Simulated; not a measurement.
# MgCl2O2H4, PBE: a self-consistent calculation at fixed positions

Program: an electronic-structure code (development build), plane waves with its own PAW datasets. The cell is strained, with displaced atoms. It was generated, and needn't be a real material.

## Input

Lengths are in Å, energies in eV and positions fractional. Keys for the starting density, mixing and convergence are left out.

```yaml
crystal:
  lattice:
    - [3.624016, 4.190218, 0.028106]
    - [3.66904, -4.229128, 0.011126]
    - [0.541764, -0.01015, -3.537459]
  atoms:
    - { symbol: Mg, position: [0.987451, 0.983733, 0.006628] }
    - { symbol: Cl, position: [0.236515, 0.243076, 0.394254] }
    - { symbol: Cl, position: [0.746253, 0.777073, 0.571632] }
    - { symbol: O, position: [0.22663, 0.760485, 0.005643] }
    - { symbol: O, position: [0.752043, 0.239214, 0.009864] }
    - { symbol: H, position: [0.400455, 0.781464, 0.847499] }
    - { symbol: H, position: [0.216289, 0.595938, 0.163407] }
    - { symbol: H, position: [0.615786, 0.233155, 0.112104] }
    - { symbol: H, position: [0.765224, 0.370323, 0.862826] }
kpoints:
  mp_grid: { grid: [4, 3, 5], shift: [0.5, 0.0, 0.0] }
magnetization:
  spin_polarized: false
scf:
  occupations: { method: fermi_dirac }
  lower_state_search: "off"
hamiltonian:
  pseudopotentials: { kind: paw }
  xc: pbe
basis:
  ecutwfc: 420
```

## Result

- Free energy: -5286.3453 eV per cell, -587.3717 eV per atom (its zero depends on the PAW datasets)
- Energy extrapolated to zero smearing: -5286.3453 eV per cell
- Valence electrons: 40
- k-points at the start of the run: 30
- Spin: not polarised

Electrons near each atom are the smooth valence density's integral over a sphere (radii in Å: Mg 1.40, Cl 1.28, O 0.95, H 0.66). The spheres may overlap, only waves up to 11 Å⁻¹ are summed, and the values aren't ionic charges.

| Atom | Electrons |
|---|---|
| Mg 1 | 9.40 |
| Cl 2 | 6.28 |
| Cl 3 | 6.31 |
| O 4 | 5.94 |
| O 5 | 6.31 |
| H 6 | 0.84 |
| H 7 | 0.91 |
| H 8 | 1.61 |
| H 9 | 1.42 |

Long-wave Fourier components of the smooth valence density, as its integral over the cell times exp(-iG·r), in electrons:

| h k l | d, Å | Re | Im |
|---|---|---|---|
| 0 1 0 | 5.505 | 9.65 | 0.63 |
| 1 0 0 | 5.452 | 8.88 | 0.80 |
| 1 -1 0 | 4.210 | 5.50 | 0.35 |
| 1 1 0 | 3.607 | 9.91 | 2.20 |
| 0 0 1 | 3.540 | 11.5 | -1.57 |
| 0 1 1 | 3.146 | 2.43 | 0.08 |
| 1 0 1 | 3.127 | 3.12 | -0.31 |
| 0 1 -1 | 2.834 | 10.2 | 0.18 |
| 1 0 -1 | 2.833 | 10.6 | 1.07 |
| 0 2 0 | 2.753 | -8.63 | 2.27 |
| 1 1 1 | 2.734 | 21.5 | 1.65 |
| 2 0 0 | 2.726 | -8.43 | -0.83 |
| 1 -1 -1 | 2.715 | -7.37 | -0.94 |
| 1 -1 1 | 2.704 | -7.66 | -1.91 |

This state isn't known to be the ground state.
